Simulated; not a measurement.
# Se2Cu3Cl2O6, a composed functional: a self-consistent calculation at fixed positions

Program: an electronic-structure code (development build), plane waves with its own PAW datasets. The cell matches entry 2015726 of the Crystallography Open Database, at 1.010 times its volume per atom.

## Input

Lengths are in Å, energies in eV and positions fractional. Keys for the starting density, mixing and convergence are left out.

```yaml
crystal:
  lattice:
    - [4.48148195, 3.11852108, 0.0]
    - [4.48148195, -3.11852108, 0.0]
    - [2.6313086, 0.0, -7.13707091]
  atoms:
    - { symbol: Se, position: [0.84244, 0.84244, 0.73715] }
    - { symbol: Se, position: [0.15756, 0.15756, 0.26285] }
    - { symbol: Cu, position: [0.0, 0.0, 0.0] }
    - { symbol: Cu, position: [0.43034, 0.43034, 0.82039] }
    - { symbol: Cu, position: [0.56966, 0.56966, 0.17961] }
    - { symbol: Cl, position: [0.28908, 0.28908, 0.62983] }
    - { symbol: Cl, position: [0.71092, 0.71092, 0.37017] }
    - { symbol: O, position: [0.72895, 0.11095, 0.8494] }
    - { symbol: O, position: [0.88905, 0.27105, 0.1506] }
    - { symbol: O, position: [0.27105, 0.88905, 0.1506] }
    - { symbol: O, position: [0.11095, 0.72895, 0.8494] }
    - { symbol: O, position: [0.3508, 0.3508, 0.1343] }
    - { symbol: O, position: [0.6492, 0.6492, 0.8657] }
kpoints:
  mp_grid: { grid: [4, 4, 3], shift: [0.5, 0.5, 0.5] }
magnetization:
  spin_polarized: true
scf:
  occupations: { method: fermi_dirac, width: 0.0129 }
hamiltonian:
  pseudopotentials: { kind: paw }
  xc:
    exchange: { pbe: { weight: 1.0, kappa: 0.477, mu: 0.215 } }
    correlation: { pbe: 1.0 }
basis:
  ecutwfc: 420
```

## Result

- Free energy: -36303.2298 eV per cell, -2792.5561 eV per atom (its zero depends on the PAW datasets)
- Energy extrapolated to zero smearing: -36303.2291 eV per cell
- Valence electrons: 139
- k-points at the start of the run: 16
- Spin: collinear
- Total spin moment of the cell: about 0.9 μB

Electrons near each atom are the smooth valence density's integral over a sphere (radii in Å: Se 1.40, Cu 1.40, Cl 1.28, O 0.95). The spheres may overlap, only waves up to 11 Å⁻¹ are summed, and the values aren't ionic charges. The spin moments are the program's own, from other spheres that don't overlap.

| Atom | Electrons | Spin moment, μB |
|---|---|---|
| Se 1 | 16.60 | 0.00 |
| Se 2 | 16.60 | 0.00 |
| Cu 3 | 18.95 | -0.38 |
| Cu 4 | 18.76 | 0.48 |
| Cu 5 | 18.76 | 0.48 |
| Cl 6 | 6.18 | 0.07 |
| Cl 7 | 6.18 | 0.07 |
| O 8 | 5.75 | 0.02 |
| O 9 | 5.75 | 0.02 |
| O 10 | 5.75 | 0.02 |
| O 11 | 5.75 | 0.02 |
| O 12 | 5.76 | 0.03 |
| O 13 | 5.76 | 0.03 |

Long-wave Fourier components of the smooth valence density, as its integral over the cell times exp(-iG·r), in electrons:

| h k l | d, Å | Re | Im |
|---|---|---|---|
| 0 0 1 | 7.137 | 43.2 | 0.00 |
| 0 1 0 | 5.010 | -1.32 | 0.00 |
| 1 0 0 | 5.010 | -1.32 | 0.00 |
| 0 1 1 | 4.567 | -6.72 | 0.00 |
| 1 0 1 | 4.567 | -6.72 | 0.00 |
| 1 1 1 | 4.338 | -19.5 | 0.00 |
| 1 1 0 | 4.205 | 26.2 | 0.00 |
| 0 1 -1 | 3.753 | 14.0 | 0.00 |
| 1 0 -1 | 3.753 | 14.0 | 0.00 |
| 0 0 2 | 3.568 | -34.9 | 0.00 |
| 1 1 2 | 3.352 | -7.56 | 0.00 |
| 0 1 2 | 3.239 | 13.8 | 0.00 |
| 1 0 2 | 3.239 | 13.8 | 0.00 |
| 1 1 -1 | 3.174 | 80.9 | 0.00 |

This state isn't known to be the ground state.
